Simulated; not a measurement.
# TmSi2Ru2, PBE: a self-consistent calculation at fixed positions

Program: an electronic-structure code (development build), plane waves with its own PAW datasets. The cell is strained, with displaced atoms. It was generated, and needn't be a real material.

## Input

Lengths are in Å, energies in eV and positions fractional. Keys for the starting density, mixing and convergence are left out.

```yaml
crystal:
  lattice:
    - [0.06326, 4.210812, 0.072027]
    - [4.189453, 0.06326, 0.135238]
    - [1.971795, 2.054718, -4.670673]
  atoms:
    - { symbol: Tm, position: [0.996434, 0.996611, 0.010936], spin: 2.0 }
    - { symbol: Si, position: [0.377657, 0.374568, 0.260493], spin: 0.0 }
    - { symbol: Si, position: [0.617084, 0.609665, 0.751877], spin: 0.0 }
    - { symbol: Ru, position: [0.763097, 0.264531, 0.502495], spin: 2.0 }
    - { symbol: Ru, position: [0.24096, 0.741941, 0.511175], spin: 2.0 }
kpoints:
  mp_grid: { grid: [5, 5, 4], shift: [0.0, 0.0, 0.0] }
magnetization:
  spin_polarized: true
scf:
  occupations: { method: fermi_dirac }
hamiltonian:
  pseudopotentials: { kind: paw }
  xc: pbe
basis:
  ecutwfc: 420
```

## Result

- Free energy: -25944.3238 eV per cell, -5188.8648 eV per atom (its zero depends on the PAW datasets)
- Energy extrapolated to zero smearing: -25944.1799 eV per cell
- Valence electrons: 63
- k-points at the start of the run: 51
- Spin: collinear
- Total spin moment of the cell: about 1.5 μB

Electrons near each atom are the smooth valence density's integral over a sphere (radii in Å: Tm 1.40, Si 1.40, Ru 1.40). The spheres may overlap, only waves up to 11 Å⁻¹ are summed, and the values aren't ionic charges. The spin moments are the program's own, from other spheres that don't overlap.

| Atom | Electrons | Spin moment, μB |
|---|---|---|
| Tm 1 | 20.81 | 1.46 |
| Si 2 | 3.94 | 0.00 |
| Si 3 | 3.99 | 0.00 |
| Ru 4 | 15.45 | 0.02 |
| Ru 5 | 15.42 | 0.02 |

Long-wave Fourier components of the smooth valence density, as the integral over the cell of the density times exp(-iG·r), in electrons:

| h k l | d, Å | Re | Im |
|---|---|---|---|
| 0 0 1 | 4.765 | -6.93 | -0.20 |
| 0 1 0 | 3.922 | 13.4 | 0.27 |
| 1 0 0 | 3.897 | 16.7 | 0.34 |
| 1 0 1 | 3.803 | 14.3 | -0.71 |
| 0 1 1 | 3.742 | 16.3 | -0.92 |
| 1 1 1 | 3.009 | -1.32 | 1.16 |
| 1 -1 0 | 2.925 | -1.40 | -0.20 |
| 1 1 0 | 2.628 | 31.3 | 0.07 |
| 0 1 -1 | 2.611 | 17.0 | 1.42 |
| 1 0 -1 | 2.576 | 13.5 | 1.30 |
| 1 -1 1 | 2.517 | 30.0 | -1.51 |
| 1 0 2 | 2.496 | 14.9 | -1.67 |
| 1 -1 -1 | 2.469 | 29.3 | 1.76 |
| 1 1 2 | 2.468 | 29.1 | -3.16 |

This state isn't known to be the ground state. An open f shell has many self-consistent states, and a run often ends in a higher one.
